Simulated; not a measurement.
# RuO3Ca, r2SCAN: a self-consistent calculation at fixed positions

Program: an electronic-structure code (development build), plane waves with its own PAW datasets. The cell is a known structure type with other elements put in, at an estimated volume. It was generated, and needn't be a real material.

## Input

Lengths are in Å, energies in eV and positions fractional. Keys for the starting density, mixing and convergence are left out.

```yaml
crystal:
  lattice:
    - [3.95042584, 0.0, 0.0]
    - [0.0, 3.95042584, 0.0]
    - [0.0, 0.0, 3.95042584]
  atoms:
    - { symbol: Ru, position: [0.0, 0.0, 0.0], spin: 4.0 }
    - { symbol: O, position: [0.5, 0.0, 0.0] }
    - { symbol: O, position: [0.0, 0.5, 0.0] }
    - { symbol: O, position: [0.0, 0.0, 0.5] }
    - { symbol: Ca, position: [0.5, 0.5, 0.5] }
kpoints:
  mp_grid: { grid: [5, 5, 5], shift: [0.5, 0.5, 0.5] }
magnetization:
  spin_polarized: true
scf:
  occupations: { method: fermi_dirac, width: 0.0206 }
hamiltonian:
  pseudopotentials: { kind: paw }
  xc: r2scan
basis:
  ecutwfc: 500
```

## Result

- Free energy: -9419.8327 eV per cell, -1883.9665 eV per atom (its zero depends on the PAW datasets)
- Energy extrapolated to zero smearing: -9419.8302 eV per cell
- Valence electrons: 44
- k-points at the start of the run: 63 (the crystal's symmetry wasn't imposed)
- Spin: collinear
- Total spin moment of the cell: about 2.0 μB

Electrons near each atom are the smooth valence density's integral over a sphere (radii in Å: Ru 1.40, O 0.95, Ca 1.40). The spheres may overlap, only waves up to 11 Å⁻¹ are summed, and the values aren't ionic charges. The spin moments are the program's own, from other spheres that don't overlap.

| Atom | Electrons | Spin moment, μB |
|---|---|---|
| Ru 1 | 15.74 | 1.12 |
| O 2 | 5.74 | 0.15 |
| O 3 | 5.74 | 0.17 |
| O 4 | 5.74 | 0.17 |
| Ca 5 | 8.26 | 0.00 |

Long-wave Fourier components of the smooth valence density, as the integral over the cell of the density times exp(-iG·r), in electrons:

| h k l | d, Å | Re | Im |
|---|---|---|---|
| 0 0 1 | 3.950 | 9.91 | 0.00 |
| 0 1 0 | 3.950 | 9.91 | 0.00 |
| 1 0 0 | 3.950 | 9.87 | 0.00 |
| 0 1 1 | 2.793 | 9.76 | 0.00 |
| 0 1 -1 | 2.793 | 9.76 | 0.00 |
| 1 0 1 | 2.793 | 9.75 | 0.00 |
| 1 0 -1 | 2.793 | 9.75 | 0.00 |
| 1 1 0 | 2.793 | 9.75 | 0.00 |
| 1 -1 0 | 2.793 | 9.75 | 0.00 |
| 1 1 1 | 2.281 | -7.91 | 0.00 |
| 1 1 -1 | 2.281 | -7.91 | 0.00 |
| 1 -1 1 | 2.281 | -7.91 | 0.00 |
| 1 -1 -1 | 2.281 | -7.91 | 0.00 |
| 0 0 2 | 1.975 | 18.0 | 0.00 |

This state isn't known to be the ground state.
